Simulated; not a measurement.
# O8B4Cl2Hf2, a composed functional: a self-consistent calculation at fixed positions

Program: an electronic-structure code (development build), plane waves with its own PAW datasets. The cell is a known structure type with other elements put in, then strained and with its atoms displaced. It was generated, and needn't be a real material.

## Input

Lengths are in Å, energies in eV and positions fractional. Keys for the starting density, mixing and convergence are left out.

```yaml
crystal:
  lattice:
    - [4.166672, 0.011126, -0.00734]
    - [2.01784, 6.20962, -0.018394]
    - [0.096164, 1.114406, 8.00867]
  atoms:
    - { symbol: O, position: [0.514453, 0.632639, 0.178684] }
    - { symbol: O, position: [0.470635, 0.37111, 0.826059] }
    - { symbol: B, position: [0.431217, 0.435333, 0.187682] }
    - { symbol: B, position: [0.573654, 0.568164, 0.804238] }
    - { symbol: O, position: [0.622315, 0.244238, 0.208398] }
    - { symbol: O, position: [0.371864, 0.765081, 0.785184] }
    - { symbol: B, position: [0.844434, 0.659266, 0.145108] }
    - { symbol: B, position: [0.167149, 0.35571, 0.853304] }
    - { symbol: O, position: [0.101326, 0.471213, 0.178679] }
    - { symbol: O, position: [0.910092, 0.527151, 0.820457] }
    - { symbol: O, position: [0.825447, 0.856578, 0.076661] }
    - { symbol: O, position: [0.16193, 0.15219, 0.921555] }
    - { symbol: Cl, position: [0.851941, 0.800591, 0.453219] }
    - { symbol: Cl, position: [0.145049, 0.20531, 0.545836] }
    - { symbol: Hf, position: [0.21288, 0.026237, 0.229881] }
    - { symbol: Hf, position: [0.785055, 0.971078, 0.78169] }
kpoints:
  mp_grid: { grid: [5, 3, 3], shift: [0.0, 0.5, 0.5] }
magnetization:
  spin_polarized: false
scf:
  occupations: { method: fermi_dirac }
  lower_state_search: "off"
hamiltonian:
  pseudopotentials: { kind: paw }
  xc:
    exchange: { pbe: { weight: 1.0, kappa: 0.837, mu: 0.2367 } }
    correlation: lyp
basis:
  ecutwfc: 420
```

## Result

- Free energy: -38834.9705 eV per cell, -2427.1857 eV per atom (its zero depends on the PAW datasets)
- Energy extrapolated to zero smearing: -38834.8142 eV per cell
- Valence electrons: 126
- k-points at the start of the run: 23
- Spin: not polarised

Electrons near each atom are the smooth valence density's integral over a sphere (radii in Å: O 0.95, B 1.15, Cl 1.28, Hf 1.40). The spheres may overlap, only waves up to 11 Å⁻¹ are summed, and the values aren't ionic charges.

| Atom | Electrons |
|---|---|
| O 1 | 5.97 |
| O 2 | 6.06 |
| B 3 | 6.01 |
| B 4 | 5.49 |
| O 5 | 5.97 |
| O 6 | 5.92 |
| B 7 | 5.40 |
| B 8 | 6.03 |
| O 9 | 6.14 |
| O 10 | 6.18 |
| O 11 | 5.90 |
| O 12 | 5.84 |
| Cl 13 | 6.20 |
| Cl 14 | 6.20 |
| Hf 15 | 23.48 |
| Hf 16 | 23.51 |

Long-wave Fourier components of the smooth valence density, as its integral over the cell times exp(-iG·r), in electrons:

| h k l | d, Å | Re | Im |
|---|---|---|---|
| 0 0 1 | 8.011 | 23.6 | -0.23 |
| 0 1 0 | 6.147 | 30.7 | 0.27 |
| 0 1 1 | 5.231 | -5.32 | -0.32 |
| 0 1 -1 | 4.586 | 3.72 | 0.26 |
| 0 0 2 | 4.006 | -49.1 | 2.54 |
| 1 0 0 | 3.957 | 9.59 | -0.63 |
| 1 1 0 | 3.935 | -5.22 | 0.68 |
| 1 1 1 | 3.610 | -25.0 | 0.87 |
| 1 0 -1 | 3.595 | 24.9 | 0.93 |
| 0 1 2 | 3.586 | -16.7 | 1.83 |
| 1 0 1 | 3.503 | -28.3 | 1.46 |
| 1 1 -1 | 3.458 | 26.0 | 2.99 |
| 0 1 -2 | 3.166 | -18.3 | -2.91 |
| 0 2 0 | 3.074 | 23.9 | 1.63 |

This state isn't known to be the ground state.
